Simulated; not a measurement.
# MnSe, HSE06: a self-consistent calculation at fixed positions

Program: an electronic-structure code (development build), plane waves with its own PAW datasets. The cell is strained, with displaced atoms. It was generated, and needn't be a real material.

## Input

Lengths are in Å, energies in eV and positions fractional. Keys for the starting density, mixing and convergence are left out.

```yaml
crystal:
  lattice:
    - [0.126672, 2.900079, 2.782422]
    - [3.12251, -0.065572, 2.974666]
    - [2.909382, 2.879194, 0.147556]
  atoms:
    - { symbol: Mn, position: [0.015726, 0.001388, 0.002586] }
    - { symbol: Se, position: [0.225701, 0.254424, 0.2382] }
kpoints:
  mp_grid: { grid: [4, 3, 4], shift: [0, 0, 0] }
magnetization:
  spin_polarized: false
scf:
  occupations: { method: fermi_dirac, width: 0.0331 }
hamiltonian:
  pseudopotentials: { kind: paw }
  xc: hse06
basis:
  ecutwfc: 420
```

## Result

The hybrid ran on the mesh above. Its free energy and density were then corrected to a 6×5×6 mesh, by adding the change that a PBE run showed between the two meshes.

- Free energy: -9366.3211 eV per cell, -4683.1606 eV per atom (its zero depends on the PAW datasets)
- Valence electrons: 31
- k-points at the start of the run: 26
- Spin: not polarised

Electrons near each atom are the smooth valence density's integral over a sphere (radii in Å: Mn 1.40, Se 1.40). The spheres may overlap, only waves up to 11 Å⁻¹ are summed, and the values aren't ionic charges.

| Atom | Electrons |
|---|---|
| Mn 1 | 14.21 |
| Se 2 | 15.13 |

Long-wave Fourier components of the smooth valence density, as its integral over the cell times exp(-iG·r), in electrons:

| h k l | d, Å | Re | Im |
|---|---|---|---|
| 0 1 0 | 3.518 | 10.9 | -12.1 |
| 1 1 1 | 3.416 | 8.66 | 10.2 |
| 1 0 0 | 3.215 | 12.4 | -12.3 |
| 0 0 1 | 3.188 | 11.5 | -11.4 |
| 0 1 1 | 2.936 | -0.46 | -0.74 |
| 1 0 1 | 2.921 | -0.26 | -3.50 |
| 1 1 0 | 2.790 | -0.38 | -2.34 |
| 1 2 1 | 2.153 | 16.2 | 0.34 |
| 1 -1 0 | 2.101 | 15.9 | 0.74 |
| 1 1 2 | 2.042 | 15.2 | 1.05 |
| 0 1 -1 | 2.031 | 15.5 | -0.74 |
| 2 1 1 | 2.005 | 14.6 | 1.00 |
| 1 0 -1 | 1.913 | 14.6 | -0.01 |
| 0 2 1 | 1.841 | 6.77 | 6.81 |

This state isn't known to be the ground state.
